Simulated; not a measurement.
# Pt5Tl2, r2SCAN: a self-consistent calculation at fixed positions

Program: an electronic-structure code (development build), plane waves with its own PAW datasets. The cell is a crystal's, with a point defect. It was generated, and needn't be a real material.

## Input

Lengths are in Å, energies in eV and positions fractional. Keys for the starting density, mixing and convergence are left out.

```yaml
crystal:
  lattice:
    - [8.32727, 6.6e-05, 0.001532]
    - [3.3e-05, 4.159446, 0.000939]
    - [0.000766, 0.000939, 4.161052]
  atoms:
    - { symbol: Pt, position: [0.024033, 0.522107, 0.49463] }
    - { symbol: Pt, position: [0.261793, 0.964017, 0.498297] }
    - { symbol: Pt, position: [0.778142, 0.973094, 0.448122] }
    - { symbol: Pt, position: [0.25467, 0.54297, 0.001665] }
    - { symbol: Pt, position: [0.727467, 0.550147, 0.016468] }
    - { symbol: Tl, position: [0.026051, 0.993887, 0.003078] }
    - { symbol: Tl, position: [0.526399, 0.002758, 0.005458] }
kpoints:
  mp_grid: { grid: [2, 4, 4], shift: [0.0, 0.5, 0.5] }
magnetization:
  spin_polarized: false
scf:
  occupations: { method: fermi_dirac }
  lower_state_search: "off"
hamiltonian:
  pseudopotentials: { kind: paw }
  xc: r2scan
basis:
  ecutwfc: 500
```

## Result

- Free energy: -85598.9071 eV per cell, -12228.4153 eV per atom (its zero depends on the PAW datasets)
- Energy extrapolated to zero smearing: -85598.8056 eV per cell
- Valence electrons: 116
- k-points at the start of the run: 16
- Spin: not polarised

Electrons near each atom are the smooth valence density's integral over a sphere (radii in Å: Pt 1.40, Tl 1.40). The spheres may overlap, only waves up to 11 Å⁻¹ are summed, and the values aren't ionic charges.

| Atom | Electrons |
|---|---|
| Pt 1 | 16.91 |
| Pt 2 | 16.90 |
| Pt 3 | 16.91 |
| Pt 4 | 16.92 |
| Pt 5 | 16.94 |
| Tl 6 | 11.41 |
| Tl 7 | 11.38 |

Long-wave Fourier components of the smooth valence density, as its integral over the cell times exp(-iG·r), in electrons:

| h k l | d, Å | Re | Im |
|---|---|---|---|
| 1 0 0 | 8.327 | 15.4 | -2.87 |
| 2 0 0 | 4.164 | -22.9 | -6.24 |
| 0 0 1 | 4.161 | 5.06 | -7.07 |
| 0 1 0 | 4.159 | 5.10 | 15.4 |
| 1 0 1 | 3.723 | -11.0 | 1.77 |
| 1 0 -1 | 3.722 | -21.1 | 3.43 |
| 1 1 0 | 3.721 | -8.56 | 3.90 |
| 1 -1 0 | 3.721 | -9.69 | 0.47 |
| 2 0 1 | 2.944 | 2.42 | -4.81 |
| 2 0 -1 | 2.943 | 1.08 | -12.5 |
| 2 1 0 | 2.943 | 2.76 | -2.35 |
| 2 -1 0 | 2.943 | 2.20 | 14.8 |
| 0 1 1 | 2.942 | -15.6 | -1.61 |
| 0 1 -1 | 2.941 | -17.6 | 3.07 |

This state isn't known to be the ground state.
